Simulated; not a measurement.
# GeCs2F6, PBE: a self-consistent calculation at fixed positions

Program: an electronic-structure code (development build), plane waves with its own PAW datasets. The cell is strained, with displaced atoms. It was generated, and needn't be a real material.

## Input

Lengths are in Å, energies in eV and positions fractional. Keys for the starting density, mixing and convergence are left out.

```yaml
crystal:
  lattice:
    - [-0.024779, 4.510364, 4.523478]
    - [4.561677, -0.040908, 4.539607]
    - [4.566278, 4.531094, -0.045509]
  atoms:
    - { symbol: Ge, position: [0.006202, 0.982864, 0.010326] }
    - { symbol: Cs, position: [0.253076, 0.249858, 0.254536] }
    - { symbol: Cs, position: [0.74932, 0.74671, 0.752381] }
    - { symbol: F, position: [0.811648, 0.196928, 0.197314] }
    - { symbol: F, position: [0.196597, 0.794529, 0.203672] }
    - { symbol: F, position: [0.206694, 0.792745, 0.790778] }
    - { symbol: F, position: [0.79103, 0.209463, 0.809737] }
    - { symbol: F, position: [0.201595, 0.192552, 0.78834] }
    - { symbol: F, position: [0.797786, 0.810603, 0.204982] }
kpoints:
  mp_grid: { grid: [4, 4, 4], shift: [0.0, 0.5, 0.5] }
magnetization:
  spin_polarized: false
scf:
  occupations: { method: fermi_dirac }
  lower_state_search: "off"
hamiltonian:
  pseudopotentials: { kind: paw }
  xc: pbe
basis:
  ecutwfc: 420
```

## Result

- Free energy: -20494.6997 eV per cell, -2277.1889 eV per atom (its zero depends on the PAW datasets)
- Energy extrapolated to zero smearing: -20494.6997 eV per cell
- Valence electrons: 74
- k-points at the start of the run: 32
- Spin: not polarised

Electrons near each atom are the smooth valence density's integral over a sphere (radii in Å: Ge 1.40, Cs 1.40, F 0.96). The spheres may overlap, only waves up to 11 Å⁻¹ are summed, and the values aren't ionic charges.

| Atom | Electrons |
|---|---|
| Ge 1 | 15.14 |
| Cs 2 | 6.69 |
| Cs 3 | 6.69 |
| F 4 | 6.73 |
| F 5 | 6.77 |
| F 6 | 6.70 |
| F 7 | 6.71 |
| F 8 | 6.72 |
| F 9 | 6.78 |

Long-wave Fourier components of the smooth valence density, as its integral over the cell times exp(-iG·r), in electrons:

| h k l | d, Å | Re | Im |
|---|---|---|---|
| 0 0 1 | 5.290 | 23.1 | -0.65 |
| 0 1 0 | 5.282 | 23.7 | 1.19 |
| 1 0 0 | 5.257 | 23.5 | -0.52 |
| 1 1 1 | 5.219 | 25.3 | 0.08 |
| 0 1 1 | 4.576 | 15.3 | -0.71 |
| 1 1 0 | 4.554 | 16.1 | 0.82 |
| 1 0 1 | 4.541 | 15.7 | -0.77 |
| 1 0 -1 | 3.239 | 9.18 | 2.35 |
| 0 1 -1 | 3.237 | 9.35 | 1.84 |
| 1 -1 0 | 3.231 | 9.12 | -1.07 |
| 1 2 1 | 3.218 | 10.2 | 0.24 |
| 1 1 2 | 3.216 | 9.43 | -0.46 |
| 2 1 1 | 3.194 | 10.2 | -1.37 |
| 0 1 2 | 2.761 | 6.66 | -1.41 |

This state isn't known to be the ground state.
